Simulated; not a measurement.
# Cl6Au2Ba2, a composed functional: a self-consistent calculation at fixed positions

Program: an electronic-structure code (development build), plane waves with its own PAW datasets. The cell is a known structure type with other elements put in, at an estimated volume. It was generated, and needn't be a real material.

## Input

Lengths are in Å, energies in eV and positions fractional. Keys for the starting density, mixing and convergence are left out.

```yaml
crystal:
  lattice:
    - [0.0, 6.983179, 0.0]
    - [3.053856, -3.49159, 5.300284]
    - [5.160514, 3.49159, -5.300284]
  atoms:
    - { symbol: Cl, position: [0.2923, 0.2137, 0.6291] }
    - { symbol: Cl, position: [0.7077, 0.7863, 0.3709] }
    - { symbol: Au, position: [0.0, 0.0, 0.0] }
    - { symbol: Ba, position: [0.7662, 0.278, 0.7456] }
    - { symbol: Ba, position: [0.2338, 0.722, 0.2544] }
    - { symbol: Au, position: [0.5, 0.5, 0.5] }
    - { symbol: Cl, position: [0.2797, 0.2502, 0.1638] }
    - { symbol: Cl, position: [0.1933, 0.7498, 0.8362] }
    - { symbol: Cl, position: [0.7203, 0.7498, 0.8362] }
    - { symbol: Cl, position: [0.8067, 0.2502, 0.1638] }
kpoints:
  mp_grid: { grid: [3, 3, 3], shift: [0.0, 0.5, 0.0] }
magnetization:
  spin_polarized: false
scf:
  occupations: { method: fermi_dirac }
  lower_state_search: "off"
hamiltonian:
  pseudopotentials: { kind: paw }
  xc: { exchange: slater, correlation: lda }
basis:
  ecutwfc: 420
```

## Result

- Free energy: -43565.4644 eV per cell, -4356.5464 eV per atom (its zero depends on the PAW datasets)
- Energy extrapolated to zero smearing: -43565.4492 eV per cell
- Valence electrons: 100
- k-points at the start of the run: 10
- Spin: not polarised

Electrons near each atom are the smooth valence density's integral over a sphere (radii in Å: Cl 1.28, Au 1.40, Ba 1.40). The spheres may overlap, only waves up to 11 Å⁻¹ are summed, and the values aren't ionic charges.

| Atom | Electrons |
|---|---|
| Cl 1 | 6.29 |
| Cl 2 | 6.29 |
| Au 3 | 18.11 |
| Ba 4 | 7.23 |
| Ba 5 | 7.23 |
| Au 6 | 18.04 |
| Cl 7 | 6.24 |
| Cl 8 | 6.24 |
| Cl 9 | 6.24 |
| Cl 10 | 6.24 |

Long-wave Fourier components of the smooth valence density, as its integral over the cell times exp(-iG·r), in electrons:

| h k l | d, Å | Re | Im |
|---|---|---|---|
| 0 0 1 | 7.117 | 3.99 | 0.00 |
| 0 1 0 | 5.886 | 0.10 | 0.00 |
| 1 0 0 | 5.832 | 0.19 | 0.00 |
| 1 -1 1 | 5.832 | 0.19 | 0.00 |
| 0 1 -1 | 5.300 | 29.2 | 0.00 |
| 1 0 1 | 5.277 | 29.7 | 0.00 |
| 1 -1 0 | 5.277 | 29.7 | 0.00 |
| 0 1 1 | 4.028 | 27.3 | 0.00 |
| 1 0 -1 | 4.004 | 34.9 | 0.00 |
| 1 -1 2 | 4.004 | 34.9 | 0.00 |
| 0 0 2 | 3.559 | 9.12 | 0.00 |
| 1 1 0 | 3.522 | 26.0 | 0.00 |
| 1 -2 1 | 3.522 | 26.0 | 0.00 |
| 0 1 -2 | 3.496 | 25.1 | 0.00 |

This state isn't known to be the ground state.
